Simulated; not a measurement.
# Si2ThOs2, PBE: a self-consistent calculation at fixed positions

Program: an electronic-structure code (development build), plane waves with its own PAW datasets. The cell is strained, with displaced atoms. It was generated, and needn't be a real material.

## Input

Lengths are in Å, energies in eV and positions fractional. Keys for the starting density, mixing and convergence are left out.

```yaml
crystal:
  lattice:
    - [-0.004878, 4.418895, -0.117758]
    - [4.254529, -0.004878, 0.009026]
    - [2.114259, 2.344871, -4.971525]
  atoms:
    - { symbol: Si, position: [0.343225, 0.426854, 0.252981] }
    - { symbol: Si, position: [0.653377, 0.577445, 0.743519] }
    - { symbol: Th, position: [0.957836, 0.997017, 0.977607] }
    - { symbol: Os, position: [0.706393, 0.238172, 0.544712] }
    - { symbol: Os, position: [0.207117, 0.70863, 0.526307] }
kpoints:
  mp_grid: { grid: [5, 5, 4], shift: [0.5, 0.0, 0.0] }
magnetization:
  spin_polarized: false
scf:
  occupations: { method: fermi_dirac }
  lower_state_search: "off"
hamiltonian:
  pseudopotentials: { kind: paw }
  xc: pbe
basis:
  ecutwfc: 420
```

## Result

- Free energy: -37275.8417 eV per cell, -7455.1683 eV per atom (its zero depends on the PAW datasets)
- Energy extrapolated to zero smearing: -37275.8001 eV per cell
- Valence electrons: 52
- k-points at the start of the run: 51
- Spin: not polarised

Electrons near each atom are the smooth valence density's integral over a sphere (radii in Å: Si 1.40, Th 1.40, Os 1.40). The spheres may overlap, only waves up to 11 Å⁻¹ are summed, and the values aren't ionic charges.

| Atom | Electrons |
|---|---|
| Si 1 | 3.78 |
| Si 2 | 4.49 |
| Th 3 | 8.56 |
| Os 4 | 15.08 |
| Os 5 | 15.15 |

Long-wave Fourier components of the smooth valence density, as its integral over the cell times exp(-iG·r), in electrons:

| h k l | d, Å | Re | Im |
|---|---|---|---|
| 0 0 1 | 4.912 | -17.7 | 6.82 |
| 1 0 1 | 4.111 | 1.10 | 2.39 |
| 1 0 0 | 3.946 | 3.58 | 1.57 |
| 0 1 0 | 3.910 | 0.39 | -0.21 |
| 0 1 1 | 3.898 | 7.70 | 0.74 |
| 1 -1 0 | 3.066 | -12.7 | -0.97 |
| 1 1 1 | 3.060 | -12.1 | -2.33 |
| 1 0 2 | 2.701 | 5.33 | 1.25 |
| 1 -1 1 | 2.650 | 19.0 | -0.77 |
| 1 1 2 | 2.639 | 17.4 | 1.41 |
| 0 1 -1 | 2.600 | 3.80 | -0.12 |
| 0 1 2 | 2.590 | 0.62 | 1.75 |
| 1 0 -1 | 2.564 | 4.41 | 0.73 |
| 1 1 0 | 2.558 | 16.1 | 7.08 |

This state isn't known to be the ground state.
